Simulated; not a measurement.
# YGeNi, r2SCAN: a self-consistent calculation at fixed positions

Program: an electronic-structure code (development build), plane waves with its own PAW datasets. The cell is a known structure type with other elements put in, at an estimated volume. It was generated, and needn't be a real material.

## Input

Lengths are in Å, energies in eV and positions fractional. Keys for the starting density, mixing and convergence are left out.

```yaml
crystal:
  lattice:
    - [0.0, 2.991494, 2.991494]
    - [2.991494, 0.0, 2.991494]
    - [2.991494, 2.991494, 0.0]
  atoms:
    - { symbol: "Y", position: [0.5, 0.5, 0.5] }
    - { symbol: Ge, position: [0.0, 0.0, 0.0] }
    - { symbol: Ni, position: [0.25, 0.25, 0.25] }
kpoints:
  mp_grid: { grid: [5, 5, 5], shift: [0.0, 0.0, 0.0] }
magnetization:
  spin_polarized: false
scf:
  occupations: { method: fermi_dirac }
  lower_state_search: "off"
hamiltonian:
  pseudopotentials: { kind: paw }
  xc: r2scan
basis:
  ecutwfc: 500
```

## Result

- Free energy: -14009.7154 eV per cell, -4669.9051 eV per atom (its zero depends on the PAW datasets)
- Energy extrapolated to zero smearing: -14009.6590 eV per cell
- Valence electrons: 43
- k-points at the start of the run: 10
- Spin: not polarised

Electrons near each atom are the smooth valence density's integral over a sphere (radii in Å: Y 1.40, Ge 1.40, Ni 1.38). The spheres may overlap, only waves up to 11 Å⁻¹ are summed, and the values aren't ionic charges.

| Atom | Electrons |
|---|---|
| Y 1 | 9.14 |
| Ge 2 | 13.25 |
| Ni 3 | 18.07 |

Long-wave Fourier components of the smooth valence density, as the integral over the cell of the density times exp(-iG·r), in electrons:

| h k l | d, Å | Re | Im |
|---|---|---|---|
| 0 1 0 | 3.454 | 4.37 | -14.6 |
| 1 0 0 | 3.454 | 4.37 | -14.6 |
| 0 0 1 | 3.454 | 4.37 | -14.6 |
| 1 1 1 | 3.454 | 4.37 | 14.6 |
| 0 1 1 | 2.991 | 1.28 | 0.00 |
| 1 0 1 | 2.991 | 1.28 | 0.00 |
| 1 1 0 | 2.991 | 1.28 | 0.00 |
| 1 -1 0 | 2.115 | 21.7 | 0.00 |
| 0 1 -1 | 2.115 | 21.7 | 0.00 |
| 1 0 -1 | 2.115 | 21.7 | 0.00 |
| 1 1 2 | 2.115 | 21.7 | 0.00 |
| 1 2 1 | 2.115 | 21.7 | 0.00 |
| 2 1 1 | 2.115 | 21.7 | 0.00 |
| 1 -1 1 | 1.804 | 4.38 | -9.50 |

This state isn't known to be the ground state. Spin polarisation was switched off, and a magnetic state may lie much lower.
